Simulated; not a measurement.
# Ba4Pd2B5S4, PBE: a self-consistent calculation at fixed positions

Program: an electronic-structure code (development build), plane waves with its own PAW datasets. The cell is a known structure type with other elements put in, then strained and with its atoms displaced. It was generated, and needn't be a real material.

## Input

Lengths are in Å, energies in eV and positions fractional. Keys for the starting density, mixing and convergence are left out.

```yaml
crystal:
  lattice:
    - [-0.046056, 0.04074, 4.316081]
    - [5.851177, -5.874139, 2.041562]
    - [5.927002, 5.903909, -2.165174]
  atoms:
    - { symbol: Ba, position: [0.044808, 0.185538, 0.310168] }
    - { symbol: Ba, position: [0.251477, 0.688438, 0.187831] }
    - { symbol: Ba, position: [0.941658, 0.810773, 0.688515] }
    - { symbol: Ba, position: [0.746809, 0.309253, 0.810552] }
    - { symbol: Pd, position: [0.751036, 0.499882, 0.501887] }
    - { symbol: Pd, position: [0.24652, 0.500013, 0.505416] }
    - { symbol: B, position: [0.001991, 0.997707, 0.001417] }
    - { symbol: B, position: [0.292251, 0.075064, 0.667891] }
    - { symbol: B, position: [0.369035, 0.331939, 0.07197] }
    - { symbol: B, position: [0.706273, 0.926878, 0.334558] }
    - { symbol: B, position: [0.625284, 0.674937, 0.929455] }
    - { symbol: S, position: [0.39702, 0.691761, 0.508569] }
    - { symbol: S, position: [0.108126, 0.482458, 0.691667] }
    - { symbol: S, position: [0.58982, 0.305285, 0.481031] }
    - { symbol: S, position: [0.897196, 0.513521, 0.303419] }
kpoints:
  mp_grid: { grid: [5, 2, 2], shift: [0.5, 0.0, 0.0] }
magnetization:
  spin_polarized: false
scf:
  occupations: { method: fermi_dirac }
  lower_state_search: "off"
hamiltonian:
  pseudopotentials: { kind: paw }
  xc: pbe
basis:
  ecutwfc: 420
```

## Result

- Free energy: -42100.0936 eV per cell, -2806.6729 eV per atom (its zero depends on the PAW datasets)
- Energy extrapolated to zero smearing: -42099.8886 eV per cell
- Valence electrons: 115
- k-points at the start of the run: 12
- Spin: not polarised

Electrons near each atom are the smooth valence density's integral over a sphere (radii in Å: Ba 1.40, Pd 1.40, B 1.15, S 1.32). The spheres may overlap, only waves up to 11 Å⁻¹ are summed, and the values aren't ionic charges.

| Atom | Electrons |
|---|---|
| Ba 1 | 7.57 |
| Ba 2 | 7.58 |
| Ba 3 | 7.56 |
| Ba 4 | 7.56 |
| Pd 5 | 20.13 |
| Pd 6 | 20.25 |
| B 7 | 2.07 |
| B 8 | 2.08 |
| B 9 | 2.07 |
| B 10 | 2.09 |
| B 11 | 2.07 |
| S 12 | 6.84 |
| S 13 | 7.02 |
| S 14 | 6.66 |
| S 15 | 6.50 |

Long-wave Fourier components of the smooth valence density, as its integral over the cell times exp(-iG·r), in electrons:

| h k l | d, Å | Re | Im |
|---|---|---|---|
| 0 0 1 | 8.364 | -43.2 | 0.34 |
| 0 1 0 | 8.319 | -42.9 | -0.08 |
| 0 1 -1 | 5.909 | 32.2 | 0.74 |
| 0 1 1 | 5.888 | 32.6 | -0.47 |
| 0 0 2 | 4.182 | 16.4 | -1.15 |
| 0 2 0 | 4.160 | 16.2 | -0.08 |
| 1 0 -1 | 4.080 | 6.00 | 0.14 |
| 1 0 0 | 4.078 | 8.43 | 0.00 |
| 1 1 -1 | 4.029 | 7.99 | 0.29 |
| 1 1 0 | 4.024 | 8.24 | 0.51 |
| 0 1 -2 | 3.742 | -33.9 | -1.13 |
| 0 1 2 | 3.731 | -14.9 | 1.73 |
| 0 2 -1 | 3.730 | -14.8 | -0.33 |
| 0 2 1 | 3.719 | -34.3 | 0.50 |

This state isn't known to be the ground state.
